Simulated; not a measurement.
# Ru2Bi4, LDA with spin-orbit coupling: a self-consistent calculation at fixed positions

Program: an electronic-structure code (development build), plane waves with its own PAW datasets. The cell is a known structure type with other elements put in, at an estimated volume. It was generated, and needn't be a real material.

## Input

Lengths are in Å, energies in eV and positions fractional. Keys for the starting density, mixing and convergence are left out.

```yaml
crystal:
  lattice:
    - [3.353702, 3.353702, 0.0]
    - [-3.353702, 3.353702, 0.0]
    - [1.676851, 1.676851, -6.475478]
  atoms:
    - { symbol: Ru, position: [0.0, 0.0, 0.0], spin: 2, spin_axis: [0.24316, 0.24316, -0.93901] }
    - { symbol: Ru, position: [0.5, 0.5, 0.0], spin: 2, spin_axis: [0.24316, 0.24316, -0.93901] }
    - { symbol: Bi, position: [0.363, 0.0, 0.274] }
    - { symbol: Bi, position: [0.863, 0.5, 0.274] }
    - { symbol: Bi, position: [0.137, 0.5, 0.726] }
    - { symbol: Bi, position: [0.637, 0.0, 0.726] }
kpoints:
  mp_grid: { grid: [4, 4, 3], shift: [0.0, 0.5, 0.0] }
magnetization:
  noncollinear: true
  spin_orbit: true
scf:
  occupations: { method: gaussian, width: 0.0663 }
hamiltonian:
  pseudopotentials: { kind: paw_fr }
  xc: lda
basis:
  ecutwfc: 420
```

## Result

- Free energy: -60021.0720 eV per cell, -10003.5120 eV per atom (its zero depends on the PAW datasets)
- Energy extrapolated to zero smearing: -60021.0644 eV per cell
- Valence electrons: 92
- k-points at the start of the run: 14
- Spin: spinor wavefunctions
- Total spin moment of the cell: about (0.0, 0.0, -0.2) μB

Electrons near each atom are the smooth valence density's integral over a sphere (radii in Å: Ru 1.40, Bi 1.40). The spheres may overlap, only waves up to 11 Å⁻¹ are summed, and the values aren't ionic charges. The spin moments are the program's own, under a smooth weight round each atom that overlaps its neighbours', so an atom can show some of a neighbour's spin and they needn't add up to the total.

| Atom | Electrons | Spin moment (x, y, z), μB |
|---|---|---|
| Ru 1 | 14.94 | 0.01, 0.01, -0.09 |
| Ru 2 | 14.94 | 0.01, 0.01, -0.09 |
| Bi 3 | 12.90 | 0.00, 0.00, 0.00 |
| Bi 4 | 12.90 | 0.00, 0.00, 0.00 |
| Bi 5 | 12.90 | 0.00, 0.00, 0.00 |
| Bi 6 | 12.90 | 0.00, 0.00, 0.00 |

Long-wave Fourier components of the smooth valence density, as its integral over the cell times exp(-iG·r), in electrons:

| h k l | d, Å | Re | Im |
|---|---|---|---|
| 0 0 1 | 6.476 | 20.8 | 0.00 |
| 1 1 0 | 3.247 | -1.62 | 0.00 |
| 1 1 1 | 3.247 | -1.62 | 0.00 |
| 1 -1 0 | 3.247 | -1.62 | 0.00 |
| 1 -1 1 | 3.247 | -1.62 | 0.00 |
| 0 0 2 | 3.238 | -12.1 | 0.00 |
| 1 1 2 | 2.648 | 40.1 | 0.00 |
| 1 1 -1 | 2.648 | 40.1 | 0.00 |
| 1 -1 2 | 2.648 | 40.1 | 0.00 |
| 1 -1 -1 | 2.648 | 40.1 | 0.00 |
| 0 2 0 | 2.371 | 38.4 | 0.00 |
| 2 0 1 | 2.371 | 38.3 | 0.00 |
| 0 2 1 | 2.227 | 10.3 | 0.00 |
| 0 2 -1 | 2.227 | 10.3 | 0.00 |

This state isn't known to be the ground state.
